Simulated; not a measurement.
# Ca3NP, a composed functional: a self-consistent calculation at fixed positions

Program: an electronic-structure code (development build), plane waves with its own PAW datasets. The cell is strained, with displaced atoms. It was generated, and needn't be a real material.

## Input

Lengths are in Å, energies in eV and positions fractional. Keys for the starting density, mixing and convergence are left out.

```yaml
crystal:
  lattice:
    - [4.722971, 0.002975, 0.003434]
    - [0.002975, 4.720499, 0.020838]
    - [0.003434, 0.020838, 4.78912]
  atoms:
    - { symbol: Ca, position: [0.016456, 0.474404, 0.484317] }
    - { symbol: Ca, position: [0.506721, 0.013531, 0.599742] }
    - { symbol: Ca, position: [0.540651, 0.510103, 0.005312] }
    - { symbol: "N", position: [0.472727, 0.466106, 0.46286] }
    - { symbol: P, position: [0.995906, 0.984279, 0.982318] }
kpoints:
  mp_grid: { grid: [4, 4, 4], shift: [0.5, 0.5, 0.0] }
magnetization:
  spin_polarized: false
scf:
  occupations: { method: gaussian, width: 0.0171 }
  lower_state_search: "off"
hamiltonian:
  pseudopotentials: { kind: paw }
  xc:
    exchange: { pbe: { weight: 1.0, kappa: 1.202, mu: 0.2104 } }
    correlation: pbesol
basis:
  ecutwfc: 420
```

## Result

- Free energy: -6610.1046 eV per cell, -1322.0209 eV per atom (its zero depends on the PAW datasets)
- Energy extrapolated to zero smearing: -6610.1046 eV per cell
- Valence electrons: 40
- k-points at the start of the run: 32
- Spin: not polarised

Electrons near each atom are the smooth valence density's integral over a sphere (radii in Å: Ca 1.40, N 1.02, P 1.39). The spheres may overlap, only waves up to 11 Å⁻¹ are summed, and the values aren't ionic charges.

| Atom | Electrons |
|---|---|
| Ca 1 | 8.64 |
| Ca 2 | 8.63 |
| Ca 3 | 8.60 |
| N 4 | 4.84 |
| P 5 | 4.35 |

Long-wave Fourier components of the smooth valence density, as its integral over the cell times exp(-iG·r), in electrons:

| h k l | d, Å | Re | Im |
|---|---|---|---|
| 0 0 1 | 4.789 | -7.08 | 2.80 |
| 1 0 0 | 4.723 | -8.34 | 0.75 |
| 0 1 0 | 4.720 | -8.43 | -2.00 |
| 0 1 1 | 3.377 | 1.06 | 8.46 |
| 1 0 1 | 3.365 | -1.28 | -0.12 |
| 1 0 -1 | 3.360 | -0.60 | 5.53 |
| 0 1 -1 | 3.347 | 1.04 | -2.71 |
| 1 1 0 | 3.341 | -0.44 | 0.28 |
| 1 -1 0 | 3.337 | 0.22 | -0.16 |
| 1 1 1 | 2.749 | 12.6 | -6.14 |
| 1 -1 -1 | 2.744 | 12.4 | 1.19 |
| 1 -1 1 | 2.731 | 12.7 | -5.42 |
| 1 1 -1 | 2.731 | 12.9 | 0.34 |
| 0 0 2 | 2.394 | 13.6 | -2.29 |

This state isn't known to be the ground state.
